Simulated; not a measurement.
# O3BCH3, PBEsol: a self-consistent calculation at fixed positions

Program: an electronic-structure code (development build), plane waves with its own PAW datasets. The system is an isolated atom, molecule or cluster in a periodic box.

## Input

Lengths are in Å, energies in eV and positions fractional. Keys for the starting density, mixing and convergence are left out.

```yaml
crystal:
  lattice:
    - [11.568096, 0.0, 0.0]
    - [0.0, 12.463268, 0.0]
    - [0.0, 0.0, 13.114745]
  atoms:
    - { symbol: O, position: [0.598212746, 0.58806696, 0.542218162] }
    - { symbol: B, position: [0.548661777, 0.484245032, 0.484311542] }
    - { symbol: O, position: [0.503943983, 0.495436263, 0.377508994] }
    - { symbol: O, position: [0.557165869, 0.382935169, 0.538361042] }
    - { symbol: C, position: [0.478419085, 0.398788196, 0.630927709], spin: 2.0 }
    - { symbol: H, position: [0.530113689, 0.617064831, 0.565270215] }
    - { symbol: H, position: [0.452799966, 0.553608544, 0.369072291] }
    - { symbol: H, position: [0.401787254, 0.417293329, 0.611653724] }
kpoints:
  mp_grid: { grid: [1, 1, 1], shift: [0.0, 0.0, 0.0] }
magnetization:
  spin_polarized: true
scf:
  occupations: { method: fermi_dirac }
hamiltonian:
  pseudopotentials: { kind: paw }
  xc: pbesol
basis:
  ecutwfc: 420
```

## Result

- Free energy: -2123.3267 eV per cell, -265.4158 eV per atom (its zero depends on the PAW datasets)
- Energy extrapolated to zero smearing: -2123.3263 eV per cell
- Valence electrons: 28
- k-points at the start of the run: 1
- Spin: collinear
- Total spin moment of the cell: about 0.0 μB

Electrons near each atom are the smooth valence density's integral over a sphere (radii in Å: O 0.95, B 1.15, C 1.06, H 0.66). The spheres may overlap, only waves up to 11 Å⁻¹ are summed, and the values aren't ionic charges. The spin moments are the program's own, from other spheres that don't overlap.

| Atom | Electrons | Spin moment, μB |
|---|---|---|
| O 1 | 5.86 | 0.00 |
| B 2 | 3.83 | -0.01 |
| O 3 | 5.89 | 0.00 |
| O 4 | 5.75 | 0.06 |
| C 5 | 3.85 | -0.01 |
| H 6 | 1.19 | 0.00 |
| H 7 | 1.10 | 0.00 |
| H 8 | 1.07 | 0.01 |

Long-wave Fourier components of the smooth valence density, as its integral over the cell times exp(-iG·r), in electrons:

| h k l | d, Å | Re | Im |
|---|---|---|---|
| 0 0 1 | 13.115 | -23.3 | 1.74 |
| 0 1 0 | 12.463 | -23.6 | -3.24 |
| 1 0 0 | 11.568 | -25.3 | 5.60 |
| 0 1 1 | 9.034 | 21.4 | 1.92 |
| 0 1 -1 | 9.034 | 17.7 | 2.72 |
| 1 0 1 | 8.675 | 20.1 | -6.70 |
| 1 0 -1 | 8.675 | 21.7 | -4.38 |
| 1 1 0 | 8.479 | 20.4 | -1.12 |
| 1 -1 0 | 8.479 | 22.4 | -7.88 |
| 1 1 1 | 7.120 | -17.9 | 1.34 |
| 1 1 -1 | 7.120 | -15.5 | 2.56 |
| 1 -1 1 | 7.120 | -15.9 | 7.49 |
| 1 -1 -1 | 7.120 | -20.8 | 6.43 |
| 0 0 2 | 6.557 | 12.6 | -3.47 |

This state isn't known to be the ground state.
